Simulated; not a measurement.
# Sn4Ca4Li4, a composed functional: a self-consistent calculation at fixed positions

Program: an electronic-structure code (development build), plane waves with its own PAW datasets. The cell is a known structure type with other elements put in, then strained and with its atoms displaced. It was generated, and needn't be a real material.

## Input

Lengths are in Å, energies in eV and positions fractional. Keys for the starting density, mixing and convergence are left out.

```yaml
crystal:
  lattice:
    - [7.448908, 0.045253, 0.076474]
    - [0.027772, 4.608554, -0.004743]
    - [0.087952, -0.008888, 8.665363]
  atoms:
    - { symbol: Sn, position: [0.276833, 0.267373, 0.364267] }
    - { symbol: Sn, position: [0.239123, 0.724324, 0.871111] }
    - { symbol: Sn, position: [0.741179, 0.224186, 0.085025] }
    - { symbol: Sn, position: [0.702736, 0.752829, 0.61171] }
    - { symbol: Ca, position: [0.140693, 0.230862, 0.074246] }
    - { symbol: Ca, position: [0.35119, 0.748622, 0.563889] }
    - { symbol: Ca, position: [0.623974, 0.25168, 0.456669] }
    - { symbol: Ca, position: [0.875653, 0.771215, 0.929709] }
    - { symbol: Li, position: [0.037736, 0.242419, 0.680659] }
    - { symbol: Li, position: [0.459287, 0.739475, 0.20175] }
    - { symbol: Li, position: [0.523971, 0.248896, 0.83213] }
    - { symbol: Li, position: [0.991622, 0.736864, 0.300966] }
kpoints:
  mp_grid: { grid: [3, 4, 2], shift: [0.0, 0.0, 0.5] }
magnetization:
  spin_polarized: false
scf:
  occupations: { method: fermi_dirac }
  lower_state_search: "off"
hamiltonian:
  pseudopotentials: { kind: paw }
  xc: { exchange: { rpw86: 0.8, pbe: 0.2 }, correlation: pbesol }
basis:
  ecutwfc: 420
```

## Result

- Free energy: -32458.6387 eV per cell, -2704.8866 eV per atom (its zero depends on the PAW datasets)
- Energy extrapolated to zero smearing: -32458.4943 eV per cell
- Valence electrons: 108
- k-points at the start of the run: 12
- Spin: not polarised

Electrons near each atom are the smooth valence density's integral over a sphere (radii in Å: Sn 1.40, Ca 1.40, Li 1.40). The spheres may overlap, only waves up to 11 Å⁻¹ are summed, and the values aren't ionic charges.

| Atom | Electrons |
|---|---|
| Sn 1 | 12.52 |
| Sn 2 | 12.46 |
| Sn 3 | 12.40 |
| Sn 4 | 12.50 |
| Ca 5 | 8.67 |
| Ca 6 | 8.76 |
| Ca 7 | 8.75 |
| Ca 8 | 8.72 |
| Li 9 | 2.43 |
| Li 10 | 2.51 |
| Li 11 | 2.56 |
| Li 12 | 2.43 |

Long-wave Fourier components of the smooth valence density, as its integral over the cell times exp(-iG·r), in electrons:

| h k l | d, Å | Re | Im |
|---|---|---|---|
| 0 0 1 | 8.664 | 1.03 | 1.96 |
| 1 0 0 | 7.447 | -5.35 | -2.66 |
| 1 0 1 | 5.706 | 17.2 | 1.35 |
| 1 0 -1 | 5.591 | 23.1 | 1.39 |
| 0 1 0 | 4.608 | 0.53 | 0.05 |
| 0 0 2 | 4.332 | 18.8 | -0.05 |
| 0 1 -1 | 4.072 | 32.1 | -2.03 |
| 0 1 1 | 4.065 | -26.9 | -3.33 |
| 1 1 0 | 3.940 | 2.10 | 5.88 |
| 1 -1 0 | 3.898 | 0.37 | 3.15 |
| 1 0 2 | 3.778 | 19.9 | 10.8 |
| 2 0 0 | 3.724 | -31.9 | -5.15 |
| 1 0 -2 | 3.712 | -23.9 | 6.63 |
| 1 1 1 | 3.599 | 12.8 | 7.49 |

This state isn't known to be the ground state.
